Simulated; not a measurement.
# La2Al2N6, r2SCAN: a self-consistent calculation at fixed positions

Program: an electronic-structure code (development build), plane waves with its own PAW datasets. The cell is a known structure type with other elements put in, at an estimated volume. It was generated, and needn't be a real material.

## Input

Lengths are in Å, energies in eV and positions fractional. Keys for the starting density, mixing and convergence are left out.

```yaml
crystal:
  lattice:
    - [2.727196, 1.574547, 4.452401]
    - [-2.727196, 1.574547, 4.452401]
    - [0.0, -3.149105, 4.452401]
  atoms:
    - { symbol: La, position: [0.25, 0.25, 0.25] }
    - { symbol: La, position: [0.75, 0.75, 0.75] }
    - { symbol: Al, position: [0.0, 0.0, 0.0] }
    - { symbol: Al, position: [0.5, 0.5, 0.5] }
    - { symbol: "N", position: [0.7616, 0.7384, 0.25] }
    - { symbol: "N", position: [0.25, 0.7616, 0.7384] }
    - { symbol: "N", position: [0.7384, 0.25, 0.7616] }
    - { symbol: "N", position: [0.2384, 0.2616, 0.75] }
    - { symbol: "N", position: [0.75, 0.2384, 0.2616] }
    - { symbol: "N", position: [0.2616, 0.75, 0.2384] }
kpoints:
  mp_grid: { grid: [4, 4, 4], shift: [0.0, 0.0, 0.0] }
magnetization:
  spin_polarized: false
scf:
  occupations: { method: fermi_dirac }
  lower_state_search: "off"
hamiltonian:
  pseudopotentials: { kind: paw }
  xc: r2scan
basis:
  ecutwfc: 500
```

## Result

- Free energy: -15924.6617 eV per cell, -1592.4662 eV per atom (its zero depends on the PAW datasets)
- Energy extrapolated to zero smearing: -15924.5161 eV per cell
- Valence electrons: 58
- k-points at the start of the run: 13
- Spin: not polarised

Electrons near each atom are the smooth valence density's integral over a sphere (radii in Å: La 1.40, Al 1.40, N 1.02). The spheres may overlap, only waves up to 11 Å⁻¹ are summed, and the values aren't ionic charges.

| Atom | Electrons |
|---|---|
| La 1 | 8.22 |
| La 2 | 8.22 |
| Al 3 | 3.97 |
| Al 4 | 3.97 |
| N 5 | 4.82 |
| N 6 | 4.82 |
| N 7 | 4.82 |
| N 8 | 4.82 |
| N 9 | 4.82 |
| N 10 | 4.82 |

Long-wave Fourier components of the smooth valence density, as its integral over the cell times exp(-iG·r), in electrons:

| h k l | d, Å | Re | Im |
|---|---|---|---|
| 1 1 0 | 3.857 | -1.20 | 0.00 |
| 0 1 1 | 3.857 | -1.20 | 0.00 |
| 1 0 1 | 3.857 | -1.20 | 0.00 |
| 0 1 -1 | 2.727 | 1.04 | 0.00 |
| 1 0 -1 | 2.727 | 1.04 | 0.00 |
| 1 -1 0 | 2.727 | 1.04 | 0.00 |
| 1 1 2 | 2.727 | 1.11 | 0.00 |
| 1 2 1 | 2.727 | 1.11 | 0.00 |
| 2 1 1 | 2.727 | 1.11 | 0.00 |
| 0 1 2 | 2.326 | 1.54 | 0.00 |
| 0 2 1 | 2.326 | -1.54 | 0.00 |
| 1 0 2 | 2.326 | -1.54 | 0.00 |
| 1 2 0 | 2.326 | 1.54 | 0.00 |
| 2 0 1 | 2.326 | 1.54 | 0.00 |

This state isn't known to be the ground state.
